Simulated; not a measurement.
# FeAs, PBE: a self-consistent calculation at fixed positions

Program: an electronic-structure code (development build), plane waves with its own PAW datasets. The cell is a known structure type with other elements put in, at an estimated volume. It was generated, and needn't be a real material.

## Input

Lengths are in Å, energies in eV and positions fractional. Keys for the starting density, mixing and convergence are left out.

```yaml
crystal:
  lattice:
    - [0.0, 2.58772263, 2.58772263]
    - [2.58772263, 0.0, 2.58772263]
    - [2.58772263, 2.58772263, 0.0]
  symmetry: { detect: false, time_reversal: true }
  atoms:
    - { symbol: Fe, position: [0.0, 0.0, 0.0], spin: 5.0 }
    - { symbol: As, position: [0.5, 0.5, 0.5] }
kpoints:
  mp_grid: { grid: [6, 6, 6], shift: [0.0, 0.0, 0.0] }
magnetization:
  spin_polarized: true
scf:
  occupations: { method: gaussian, width: 0.0384 }
hamiltonian:
  pseudopotentials: { kind: paw }
  xc: pbe
basis:
  ecutwfc: 420
```

## Result

- Free energy: -9336.0581 eV per cell, -4668.0291 eV per atom (its zero depends on the PAW datasets)
- Energy extrapolated to zero smearing: -9336.0571 eV per cell
- Valence electrons: 31
- k-points at the start of the run: 112
- Spin: collinear
- Total spin moment of the cell: about 2.9 μB

Electrons near each atom are the smooth valence density's integral over a sphere (radii in Å: Fe 1.40, As 1.40). The spheres may overlap, only waves up to 11 Å⁻¹ are summed, and the values aren't ionic charges. The spin moments are the program's own, from other spheres that don't overlap.

| Atom | Electrons | Spin moment, μB |
|---|---|---|
| Fe 1 | 15.37 | 2.81 |
| As 2 | 14.10 | -0.02 |

Long-wave Fourier components of the smooth valence density, as its integral over the cell times exp(-iG·r), in electrons:

| h k l | d, Å | Re | Im |
|---|---|---|---|
| 0 0 1 | 2.988 | 1.33 | 0.00 |
| 0 1 0 | 2.988 | 1.33 | 0.00 |
| 1 0 0 | 2.988 | 1.33 | 0.00 |
| 1 1 1 | 2.988 | 1.33 | 0.00 |
| 0 1 1 | 2.588 | 19.3 | 0.00 |
| 1 0 1 | 2.588 | 19.3 | 0.00 |
| 1 1 0 | 2.588 | 19.3 | 0.00 |
| 0 1 -1 | 1.830 | 14.2 | 0.00 |
| 1 0 -1 | 1.830 | 14.2 | 0.00 |
| 1 1 2 | 1.830 | 14.2 | 0.00 |
| 1 2 1 | 1.830 | 14.2 | 0.00 |
| 1 -1 0 | 1.830 | 14.2 | 0.00 |
| 2 1 1 | 1.830 | 14.2 | 0.00 |
| 0 1 2 | 1.560 | 0.98 | 0.00 |

This state isn't known to be the ground state.
